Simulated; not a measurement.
# B3NaBa4N6, PBE: a self-consistent calculation at fixed positions

Program: an electronic-structure code (development build), plane waves with its own PAW datasets. The cell matches entry 8103444 of the Crystallography Open Database, at 0.996 times its volume per atom.

## Input

Lengths are in Å, energies in eV and positions fractional. Keys for the starting density, mixing and convergence are left out.

```yaml
crystal:
  lattice:
    - [-3.95331356, 3.95331356, 3.95331356]
    - [3.95331356, -3.95331356, 3.95331356]
    - [3.95331356, 3.95331356, -3.95331356]
  atoms:
    - { symbol: B, position: [0.0, 0.5, 0.5] }
    - { symbol: B, position: [0.5, 0.0, 0.5] }
    - { symbol: B, position: [0.5, 0.5, 0.0] }
    - { symbol: Na, position: [0.0, 0.0, 0.0] }
    - { symbol: Ba, position: [0.5, 0.5, 0.5] }
    - { symbol: Ba, position: [0.5, 0.0, 0.0] }
    - { symbol: Ba, position: [0.0, 0.0, 0.5] }
    - { symbol: Ba, position: [0.0, 0.5, 0.0] }
    - { symbol: "N", position: [0.0, 0.3311, 0.3311] }
    - { symbol: "N", position: [0.3311, 0.0, 0.3311] }
    - { symbol: "N", position: [0.0, 0.6689, 0.6689] }
    - { symbol: "N", position: [0.6689, 0.0, 0.6689] }
    - { symbol: "N", position: [0.3311, 0.3311, 0.0] }
    - { symbol: "N", position: [0.6689, 0.6689, 0.0] }
kpoints:
  mp_grid: { grid: [3, 3, 3], shift: [0.0, 0.0, 0.0] }
magnetization:
  spin_polarized: true
scf:
  occupations: { method: methfessel_paxton, width: 0.0467 }
hamiltonian:
  pseudopotentials: { kind: paw }
  xc: pbe
basis:
  ecutwfc: 420
```

## Result

- Free energy: -28070.0742 eV per cell, -2005.0053 eV per atom (its zero depends on the PAW datasets)
- Energy extrapolated to zero smearing: -28070.0742 eV per cell
- Valence electrons: 88
- k-points at the start of the run: 4
- Spin: collinear, with every site's spin moment under 0.01 μB

Electrons near each atom are the smooth valence density's integral over a sphere (radii in Å: B 1.15, Na 1.40, Ba 1.40, N 1.02). The spheres may overlap, only waves up to 11 Å⁻¹ are summed, and the values aren't ionic charges.

| Atom | Electrons |
|---|---|
| B 1 | 4.46 |
| B 2 | 4.46 |
| B 3 | 4.46 |
| Na 4 | 8.33 |
| Ba 5 | 7.39 |
| Ba 6 | 7.39 |
| Ba 7 | 7.39 |
| Ba 8 | 7.39 |
| N 9 | 5.07 |
| N 10 | 5.07 |
| N 11 | 5.07 |
| N 12 | 5.07 |
| N 13 | 5.07 |
| N 14 | 5.07 |

Long-wave Fourier components of the smooth valence density, as its integral over the cell times exp(-iG·r), in electrons:

| h k l | d, Å | Re | Im |
|---|---|---|---|
| 0 0 1 | 5.591 | 5.99 | 0.00 |
| 0 1 0 | 5.591 | 5.99 | 0.00 |
| 0 1 -1 | 5.591 | 5.99 | 0.00 |
| 1 0 0 | 5.591 | 5.99 | 0.00 |
| 1 0 -1 | 5.591 | 5.99 | 0.00 |
| 1 -1 0 | 5.591 | 5.99 | 0.00 |
| 1 1 -1 | 3.953 | 4.52 | 0.00 |
| 1 -1 1 | 3.953 | 4.52 | 0.00 |
| 1 -1 -1 | 3.953 | 4.52 | 0.00 |
| 0 1 1 | 3.228 | -5.97 | 0.00 |
| 0 1 -2 | 3.228 | -5.97 | 0.00 |
| 0 2 -1 | 3.228 | -5.97 | 0.00 |
| 1 0 1 | 3.228 | -5.97 | 0.00 |
| 1 0 -2 | 3.228 | -5.97 | 0.00 |

This state isn't known to be the ground state.
